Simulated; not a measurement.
# Se4Si2, PBE: a self-consistent calculation at fixed positions

Program: an electronic-structure code (development build), plane waves with its own PAW datasets. The cell is a known structure type with other elements put in, at an estimated volume. It was generated, and needn't be a real material.

## Input

Lengths are in Å, energies in eV and positions fractional. Keys for the starting density, mixing and convergence are left out.

```yaml
crystal:
  lattice:
    - [0.0, 5.723573, 0.0]
    - [5.723573, 0.0, 0.0]
    - [2.861787, 2.861787, -4.603147]
  atoms:
    - { symbol: Se, position: [0.375, 0.3522, 0.75] }
    - { symbol: Se, position: [0.6478, 0.125, 0.25] }
    - { symbol: Se, position: [0.875, 0.8978, 0.75] }
    - { symbol: Se, position: [0.1022, 0.625, 0.25] }
    - { symbol: Si, position: [0.0, 0.0, 0.0] }
    - { symbol: Si, position: [0.75, 0.25, 0.5] }
kpoints:
  mp_grid: { grid: [4, 4, 4], shift: [0.0, 0.0, 0.0] }
magnetization:
  spin_polarized: false
scf:
  occupations: { method: fermi_dirac, width: 0.0137 }
  lower_state_search: "off"
hamiltonian:
  pseudopotentials: { kind: paw }
  xc: pbe
basis:
  ecutwfc: 420
```

## Result

- Free energy: -23150.2891 eV per cell, -3858.3815 eV per atom (its zero depends on the PAW datasets)
- Energy extrapolated to zero smearing: -23150.2891 eV per cell
- Valence electrons: 72
- k-points at the start of the run: 13
- Spin: not polarised

Electrons near each atom are the smooth valence density's integral over a sphere (radii in Å: Se 1.40, Si 1.40). The spheres may overlap, only waves up to 11 Å⁻¹ are summed, and the values aren't ionic charges.

| Atom | Electrons |
|---|---|
| Se 1 | 15.19 |
| Se 2 | 15.19 |
| Se 3 | 15.19 |
| Se 4 | 15.19 |
| Si 5 | 3.82 |
| Si 6 | 3.82 |

Long-wave Fourier components of the smooth valence density, as its integral over the cell times exp(-iG·r), in electrons:

| h k l | d, Å | Re | Im |
|---|---|---|---|
| 0 1 1 | 4.861 | 5.04 | 5.04 |
| 1 0 1 | 4.861 | 5.04 | -5.04 |
| 0 1 0 | 4.861 | 5.04 | -5.04 |
| 1 0 0 | 4.861 | 5.04 | 5.04 |
| 1 1 0 | 3.039 | 2.12 | 43.5 |
| 1 1 2 | 3.039 | 2.12 | -43.5 |
| 1 -1 1 | 3.039 | 2.12 | 43.5 |
| 1 -1 -1 | 3.039 | 2.12 | -43.5 |
| 0 2 1 | 2.862 | -39.6 | 0.00 |
| 2 0 1 | 2.862 | -39.6 | 0.00 |
| 0 1 2 | 2.704 | -1.46 | 1.46 |
| 1 0 2 | 2.704 | -1.46 | -1.46 |
| 0 1 -1 | 2.704 | -1.46 | -1.46 |
| 1 0 -1 | 2.704 | -1.46 | 1.46 |

This state isn't known to be the ground state.
